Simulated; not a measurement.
# NdNi5, a composed functional: a self-consistent calculation at fixed positions

Program: an electronic-structure code (development build), plane waves with its own PAW datasets. The cell is a known structure type with other elements put in, then strained and with its atoms displaced. It was generated, and needn't be a real material.

## Input

Lengths are in Å, energies in eV and positions fractional. Keys for the starting density, mixing and convergence are left out.

```yaml
crystal:
  lattice:
    - [2.334128, 4.14687, 0.003833]
    - [-2.533476, 4.261964, 0.042474]
    - [-0.031058, 0.021489, 3.926361]
  atoms:
    - { symbol: Nd, position: [0.996461, 0.012015, 0.996772] }
    - { symbol: Ni, position: [0.325263, 0.331022, 0.015712] }
    - { symbol: Ni, position: [0.662399, 0.675801, 0.994669] }
    - { symbol: Ni, position: [0.505315, 0.495651, 0.492846] }
    - { symbol: Ni, position: [0.518245, 0.980285, 0.501674] }
    - { symbol: Ni, position: [0.98518, 0.515285, 0.489178] }
kpoints:
  mp_grid: { grid: [4, 4, 5], shift: [0.5, 0.0, 0.5] }
magnetization:
  spin_polarized: false
scf:
  occupations: { method: fermi_dirac }
  lower_state_search: standard
hamiltonian:
  pseudopotentials: { kind: paw }
  xc: { exchange: r2scan, correlation: pbe }
basis:
  ecutwfc: 500
```

## Result

- Free energy: -36566.0426 eV per cell, -6094.3404 eV per atom (its zero depends on the PAW datasets)
- Energy extrapolated to zero smearing: -36565.7823 eV per cell
- Valence electrons: 104
- k-points at the start of the run: 40
- Spin: not polarised

Electrons near each atom are the smooth valence density's integral over a sphere (radii in Å: Nd 1.40, Ni 1.38). The spheres may overlap, only waves up to 11 Å⁻¹ are summed, and the values aren't ionic charges.

| Atom | Electrons |
|---|---|
| Nd 1 | 11.68 |
| Ni 2 | 17.94 |
| Ni 3 | 18.03 |
| Ni 4 | 17.93 |
| Ni 5 | 17.99 |
| Ni 6 | 18.02 |

Long-wave Fourier components of the smooth valence density, as the integral over the cell of the density times exp(-iG·r), in electrons:

| h k l | d, Å | Re | Im |
|---|---|---|---|
| 0 1 0 | 4.298 | -21.0 | 2.60 |
| 1 1 0 | 4.201 | -23.1 | -0.97 |
| 1 0 0 | 4.125 | -21.5 | 3.33 |
| 0 0 1 | 3.926 | -6.48 | -2.37 |
| 0 1 1 | 2.926 | 5.67 | -0.52 |
| 1 1 1 | 2.883 | 6.59 | 0.33 |
| 0 1 -1 | 2.872 | 8.50 | -4.92 |
| 1 0 -1 | 2.855 | 7.87 | -3.58 |
| 1 1 -1 | 2.853 | 3.53 | -1.24 |
| 1 0 1 | 2.833 | 4.87 | -3.47 |
| 1 2 0 | 2.478 | 17.0 | -3.82 |
| 1 -1 0 | 2.432 | 17.2 | 1.76 |
| 2 1 0 | 2.379 | 16.3 | -0.67 |
| 0 2 0 | 2.149 | 23.8 | 1.20 |

This state isn't known to be the ground state. Spin polarisation was switched off, and a magnetic state may lie much lower.
